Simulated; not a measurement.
# Au2CuAgTe4, a composed functional: a self-consistent calculation at fixed positions

Program: an electronic-structure code (development build), plane waves with its own PAW datasets. The cell is a crystal's, with a point defect. It was generated, and needn't be a real material.

## Input

Lengths are in Å, energies in eV and positions fractional. Keys for the starting density, mixing and convergence are left out.

```yaml
crystal:
  lattice:
    - [5.01932, 0.001484, -0.010146]
    - [0.00128, 4.385292, -0.080557]
    - [-0.009641, -0.135572, 7.288857]
  atoms:
    - { symbol: Au, position: [0.018187, 0.004202, 0.006798] }
    - { symbol: Au, position: [0.994917, 0.982568, 0.510594] }
    - { symbol: Cu, position: [0.489963, 0.521261, 0.003982] }
    - { symbol: Ag, position: [0.496823, 0.467277, 0.495413] }
    - { symbol: Te, position: [0.616906, 0.00547, 0.262073] }
    - { symbol: Te, position: [0.362114, 0.014025, 0.73817] }
    - { symbol: Te, position: [0.113171, 0.477219, 0.259256] }
    - { symbol: Te, position: [0.905852, 0.515938, 0.727566] }
kpoints:
  mp_grid: { grid: [4, 4, 3], shift: [0.0, 0.5, 0.5] }
magnetization:
  spin_polarized: false
scf:
  occupations: { method: fermi_dirac, width: 0.0901 }
  lower_state_search: "off"
hamiltonian:
  pseudopotentials: { kind: paw }
  xc: { exchange: r2scan, correlation: pbe }
basis:
  ecutwfc: 500
```

## Result

- Free energy: -68530.6128 eV per cell, -8566.3266 eV per atom (its zero depends on the PAW datasets)
- Energy extrapolated to zero smearing: -68530.5651 eV per cell
- Valence electrons: 140
- k-points at the start of the run: 24
- Spin: not polarised

Electrons near each atom are the smooth valence density's integral over a sphere (radii in Å: Au 1.40, Cu 1.40, Ag 1.40, Te 1.40). The spheres may overlap, only waves up to 11 Å⁻¹ are summed, and the values aren't ionic charges.

| Atom | Electrons |
|---|---|
| Au 1 | 17.94 |
| Au 2 | 18.18 |
| Cu 3 | 18.27 |
| Ag 4 | 18.32 |
| Te 5 | 14.25 |
| Te 6 | 14.32 |
| Te 7 | 14.27 |
| Te 8 | 14.23 |

Long-wave Fourier components of the smooth valence density, as its integral over the cell times exp(-iG·r), in electrons:

| h k l | d, Å | Re | Im |
|---|---|---|---|
| 0 0 1 | 7.285 | -4.47 | -0.66 |
| 1 0 0 | 5.019 | 0.74 | -5.10 |
| 0 1 0 | 4.383 | -1.72 | -1.70 |
| 1 0 -1 | 4.140 | -4.36 | -6.33 |
| 1 0 1 | 4.127 | 0.57 | -0.20 |
| 0 1 -1 | 3.819 | 1.35 | 2.13 |
| 0 1 1 | 3.696 | -3.18 | 4.32 |
| 0 0 2 | 3.643 | 14.1 | -4.66 |
| 1 1 0 | 3.302 | 21.4 | 2.56 |
| 1 -1 0 | 3.301 | 25.3 | -2.17 |
| 1 1 -1 | 3.042 | -17.8 | -6.20 |
| 1 -1 1 | 3.036 | 31.1 | 5.98 |
| 1 -1 -1 | 2.978 | -22.3 | 5.29 |
| 1 1 1 | 2.974 | 27.1 | -7.47 |

This state isn't known to be the ground state.
